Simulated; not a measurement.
# Ga3Mg3La3, PBEsol: a self-consistent calculation at fixed positions

Program: an electronic-structure code (development build), plane waves with its own PAW datasets. The cell is strained, with displaced atoms. It was generated, and needn't be a real material.

## Input

Lengths are in Å, energies in eV and positions fractional. Keys for the starting density, mixing and convergence are left out.

```yaml
crystal:
  lattice:
    - [7.499393, -0.139965, -0.23288]
    - [-3.87091, 6.615522, 0.04866]
    - [-0.140794, -0.047318, 4.654447]
  atoms:
    - { symbol: Ga, position: [0.324635, 0.649436, 0.467189] }
    - { symbol: Ga, position: [0.690169, 0.329885, 0.524623] }
    - { symbol: Ga, position: [0.998778, 0.008164, 0.993347] }
    - { symbol: Mg, position: [0.25054, 0.015336, 0.498795] }
    - { symbol: Mg, position: [0.751114, 0.763781, 0.508105] }
    - { symbol: Mg, position: [0.009679, 0.257029, 0.498699] }
    - { symbol: La, position: [0.582498, 0.00315, 0.018638] }
    - { symbol: La, position: [0.43546, 0.428906, 0.976076] }
    - { symbol: La, position: [0.997075, 0.583787, 0.038154] }
kpoints:
  mp_grid: { grid: [3, 3, 4], shift: [0.5, 0.5, 0.5] }
magnetization:
  spin_polarized: false
scf:
  occupations: { method: fermi_dirac }
  lower_state_search: "off"
hamiltonian:
  pseudopotentials: { kind: paw }
  xc: pbesol
basis:
  ecutwfc: 420
```

## Result

- Free energy: -35453.4609 eV per cell, -3939.2734 eV per atom (its zero depends on the PAW datasets)
- Energy extrapolated to zero smearing: -35453.3952 eV per cell
- Valence electrons: 102
- k-points at the start of the run: 18
- Spin: not polarised

Electrons near each atom are the smooth valence density's integral over a sphere (radii in Å: Ga 1.40, Mg 1.40, La 1.40). The spheres may overlap, only waves up to 11 Å⁻¹ are summed, and the values aren't ionic charges.

| Atom | Electrons |
|---|---|
| Ga 1 | 12.08 |
| Ga 2 | 12.06 |
| Ga 3 | 11.99 |
| Mg 4 | 8.91 |
| Mg 5 | 8.93 |
| Mg 6 | 8.99 |
| La 7 | 8.23 |
| La 8 | 8.23 |
| La 9 | 8.24 |

Long-wave Fourier components of the smooth valence density, as its integral over the cell times exp(-iG·r), in electrons:

| h k l | d, Å | Re | Im |
|---|---|---|---|
| 1 -1 0 | 6.606 | 2.51 | 2.23 |
| 0 1 0 | 6.541 | 1.87 | -1.92 |
| 1 0 0 | 6.393 | 4.43 | 1.02 |
| 0 0 1 | 4.647 | -15.5 | -1.24 |
| 1 -1 -1 | 3.881 | 5.89 | -5.02 |
| 1 0 -1 | 3.878 | 9.38 | 1.63 |
| 1 -2 0 | 3.832 | 18.2 | -7.93 |
| 0 1 -1 | 3.829 | 5.13 | 0.63 |
| 0 1 1 | 3.749 | 12.4 | 1.89 |
| 2 -1 0 | 3.742 | 15.5 | 2.74 |
| 1 -1 1 | 3.726 | 11.3 | 1.70 |
| 1 1 0 | 3.707 | 15.2 | -5.23 |
| 1 0 1 | 3.650 | 3.06 | 0.00 |
| 2 -2 0 | 3.303 | 3.94 | 2.74 |

This state isn't known to be the ground state.
